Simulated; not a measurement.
# O3Sr2Cl, r2SCAN: a self-consistent calculation at fixed positions

Program: an electronic-structure code (development build), plane waves with its own PAW datasets. The cell is a known structure type with other elements put in, then strained and with its atoms displaced. It was generated, and needn't be a real material.

## Input

Lengths are in Å, energies in eV and positions fractional. Keys for the starting density, mixing and convergence are left out.

```yaml
crystal:
  lattice:
    - [0.002191, -0.012542, 3.781279]
    - [0.019012, -4.072885, 0.01402]
    - [6.525696, 2.011844, -1.893672]
  atoms:
    - { symbol: O, position: [0.052456, 0.027539, 0.013911] }
    - { symbol: Sr, position: [0.324113, 0.859284, 0.710474] }
    - { symbol: Sr, position: [0.645047, 0.169312, 0.255529] }
    - { symbol: Cl, position: [0.024507, 0.522857, 0.018001] }
    - { symbol: O, position: [0.161058, 0.643995, 0.308416] }
    - { symbol: O, position: [0.809657, 0.345545, 0.666249] }
kpoints:
  mp_grid: { grid: [5, 5, 3], shift: [0.0, 0.0, 0.5] }
magnetization:
  spin_polarized: false
scf:
  occupations: { method: fermi_dirac }
  lower_state_search: "off"
hamiltonian:
  pseudopotentials: { kind: paw }
  xc: r2scan
basis:
  ecutwfc: 500
```

## Result

- Free energy: -9901.8542 eV per cell, -1650.3090 eV per atom (its zero depends on the PAW datasets)
- Energy extrapolated to zero smearing: -9901.8301 eV per cell
- Valence electrons: 45
- k-points at the start of the run: 38
- Spin: not polarised

Electrons near each atom are the smooth valence density's integral over a sphere (radii in Å: O 0.95, Sr 1.40, Cl 1.28). The spheres may overlap, only waves up to 11 Å⁻¹ are summed, and the values aren't ionic charges.

| Atom | Electrons |
|---|---|
| O 1 | 5.66 |
| Sr 2 | 7.99 |
| Sr 3 | 8.07 |
| Cl 4 | 6.35 |
| O 5 | 5.60 |
| O 6 | 5.53 |

Long-wave Fourier components of the smooth valence density, as its integral over the cell times exp(-iG·r), in electrons:

| h k l | d, Å | Re | Im |
|---|---|---|---|
| 0 0 1 | 6.536 | 4.35 | -1.73 |
| 0 1 0 | 3.899 | 1.24 | -1.18 |
| 0 1 -1 | 3.878 | 4.52 | -1.68 |
| 1 0 0 | 3.633 | 7.41 | -2.34 |
| 1 0 -1 | 3.631 | 6.62 | -1.30 |
| 0 0 2 | 3.268 | -7.16 | -4.73 |
| 0 1 1 | 2.989 | 1.65 | 0.52 |
| 0 1 -2 | 2.962 | 3.38 | 0.78 |
| 1 0 1 | 2.857 | 6.18 | -2.46 |
| 1 0 -2 | 2.854 | 5.32 | -0.69 |
| 1 1 -1 | 2.780 | -15.6 | -0.76 |
| 1 -1 0 | 2.762 | -15.3 | -2.71 |
| 1 1 0 | 2.565 | 7.72 | -0.76 |
| 1 1 -2 | 2.552 | 3.60 | -1.02 |

This state isn't known to be the ground state.
